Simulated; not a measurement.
# Nd3Yb, PBE: a self-consistent calculation at fixed positions

Program: an electronic-structure code (development build), plane waves with its own PAW datasets. The cell is a known structure type with other elements put in, at an estimated volume. It was generated, and needn't be a real material.

## Input

Lengths are in Å, energies in eV and positions fractional. Keys for the starting density, mixing and convergence are left out.

```yaml
crystal:
  lattice:
    - [4.701262, 0.0, 0.0]
    - [0.0, 4.701262, 0.0]
    - [0.0, 0.0, 4.701262]
  atoms:
    - { symbol: Nd, position: [0.0, 0.5, 0.5] }
    - { symbol: Nd, position: [0.5, 0.0, 0.5] }
    - { symbol: Nd, position: [0.5, 0.5, 0.0] }
    - { symbol: Yb, position: [0.0, 0.0, 0.0] }
kpoints:
  mp_grid: { grid: [4, 4, 4], shift: [0.0, 0.0, 0.0] }
magnetization:
  spin_polarized: false
scf:
  occupations: { method: fermi_dirac }
  lower_state_search: "off"
hamiltonian:
  pseudopotentials: { kind: paw }
  xc: pbe
basis:
  ecutwfc: 420
```

## Result

- Free energy: -35783.1644 eV per cell, -8945.7911 eV per atom (its zero depends on the PAW datasets)
- Energy extrapolated to zero smearing: -35782.4768 eV per cell
- Valence electrons: 66
- k-points at the start of the run: 10
- Spin: not polarised

Electrons near each atom are the smooth valence density's integral over a sphere (radii in Å: Nd 1.40, Yb 1.40). The spheres may overlap, only waves up to 11 Å⁻¹ are summed, and the values aren't ionic charges.

| Atom | Electrons |
|---|---|
| Nd 1 | 11.78 |
| Nd 2 | 11.78 |
| Nd 3 | 11.78 |
| Yb 4 | 22.25 |

Long-wave Fourier components of the smooth valence density, as its integral over the cell times exp(-iG·r), in electrons:

| h k l | d, Å | Re | Im |
|---|---|---|---|
| 0 0 1 | 4.701 | 10.1 | 0.00 |
| 0 1 0 | 4.701 | 10.1 | 0.00 |
| 1 0 0 | 4.701 | 10.1 | 0.00 |
| 0 1 1 | 3.324 | 10.0 | 0.00 |
| 0 1 -1 | 3.324 | 10.0 | 0.00 |
| 1 0 1 | 3.324 | 10.0 | 0.00 |
| 1 0 -1 | 3.324 | 10.0 | 0.00 |
| 1 1 0 | 3.324 | 10.0 | 0.00 |
| 1 -1 0 | 3.324 | 10.0 | 0.00 |
| 1 1 1 | 2.714 | 32.3 | 0.00 |
| 1 1 -1 | 2.714 | 32.3 | 0.00 |
| 1 -1 1 | 2.714 | 32.3 | 0.00 |
| 1 -1 -1 | 2.714 | 32.3 | 0.00 |
| 0 0 2 | 2.351 | 27.2 | 0.00 |

This state isn't known to be the ground state.
